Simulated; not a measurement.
# Li2Mn4O8, PBE +U: a self-consistent calculation at fixed positions

Program: an electronic-structure code (development build), plane waves with its own PAW datasets. The cell matches entry 1514029 of the Crystallography Open Database, at 1.012 times its volume per atom.

## Input

Lengths are in Å, energies in eV and positions fractional. Keys for the starting density, mixing and convergence are left out.

```yaml
crystal:
  lattice:
    - [0.0, 4.14005565, 4.14005565]
    - [4.14005565, 0.0, 4.14005565]
    - [4.14005565, 4.14005565, 0.0]
  atoms:
    - { symbol: Li, position: [0.125, 0.125, 0.125] }
    - { symbol: Li, position: [0.875, 0.875, 0.875] }
    - { symbol: Mn, position: [0.5, 0.5, 0.5], spin: 4.5 }
    - { symbol: Mn, position: [0.0, 0.5, 0.5], spin: 4.5 }
    - { symbol: Mn, position: [0.5, 0.5, 0.0], spin: 4.5 }
    - { symbol: Mn, position: [0.5, 0.0, 0.5], spin: 4.5 }
    - { symbol: O, position: [0.26122, 0.26122, 0.26122] }
    - { symbol: O, position: [0.28366, 0.73878, 0.73878] }
    - { symbol: O, position: [0.26122, 0.26122, 0.71634] }
    - { symbol: O, position: [0.73878, 0.28366, 0.73878] }
    - { symbol: O, position: [0.71634, 0.26122, 0.26122] }
    - { symbol: O, position: [0.73878, 0.73878, 0.73878] }
    - { symbol: O, position: [0.26122, 0.71634, 0.26122] }
    - { symbol: O, position: [0.73878, 0.73878, 0.28366] }
kpoints:
  mp_grid: { grid: [4, 4, 4], shift: [0.0, 0.0, 0.0] }
magnetization:
  spin_polarized: true
scf:
  occupations: { method: fermi_dirac }
hamiltonian:
  pseudopotentials: { kind: paw }
  xc: pbe
  hubbard:
    projectors: all-electron-ortho-atomic
    sites: [{ species: Mn, l: d, u: 6.38, j: 0.98 }]
basis:
  ecutwfc: 420
```

## Result

- Free energy: -20538.6235 eV per cell, -1467.0445 eV per atom (its zero depends on the PAW datasets)
- Energy extrapolated to zero smearing: -20538.5352 eV per cell
- Valence electrons: 114
- k-points at the start of the run: 36 (the crystal's symmetry wasn't imposed)
- Spin: collinear
- Total spin moment of the cell: about 14.0 μB

Electrons near each atom are the smooth valence density's integral over a sphere (radii in Å: Li 1.40, Mn 1.40, O 0.95). The spheres may overlap, only waves up to 11 Å⁻¹ are summed, and the values aren't ionic charges. The spin moments are the program's own, from other spheres that don't overlap.

| Atom | Electrons | Spin moment, μB |
|---|---|---|
| Li 1 | 3.62 | 0.00 |
| Li 2 | 3.62 | 0.00 |
| Mn 3 | 15.16 | 3.28 |
| Mn 4 | 15.16 | 3.28 |
| Mn 5 | 15.16 | 3.28 |
| Mn 6 | 15.16 | 3.28 |
| O 7 | 5.71 | -0.13 |
| O 8 | 5.71 | -0.13 |
| O 9 | 5.71 | -0.13 |
| O 10 | 5.71 | -0.13 |
| O 11 | 5.71 | -0.13 |
| O 12 | 5.71 | -0.13 |
| O 13 | 5.71 | -0.13 |
| O 14 | 5.71 | -0.13 |

Long-wave Fourier components of the smooth valence density, as its integral over the cell times exp(-iG·r), in electrons:

| h k l | d, Å | Re | Im |
|---|---|---|---|
| 0 0 1 | 4.780 | -26.2 | 0.00 |
| 0 1 0 | 4.780 | -26.2 | 0.00 |
| 1 0 0 | 4.780 | -26.2 | 0.00 |
| 1 1 1 | 4.780 | 26.2 | 0.00 |
| 0 1 -1 | 2.928 | 4.49 | 0.00 |
| 1 0 -1 | 2.928 | 4.49 | 0.00 |
| 1 1 2 | 2.928 | -4.51 | 0.00 |
| 1 -1 0 | 2.928 | 4.51 | 0.00 |
| 1 2 1 | 2.928 | -4.49 | 0.00 |
| 2 1 1 | 2.928 | -4.49 | 0.00 |
| 0 1 2 | 2.497 | -19.4 | 0.00 |
| 0 2 1 | 2.497 | -19.4 | 0.00 |
| 1 0 2 | 2.497 | -19.4 | 0.00 |
| 1 1 -1 | 2.497 | 19.4 | 0.00 |

This state isn't known to be the ground state.
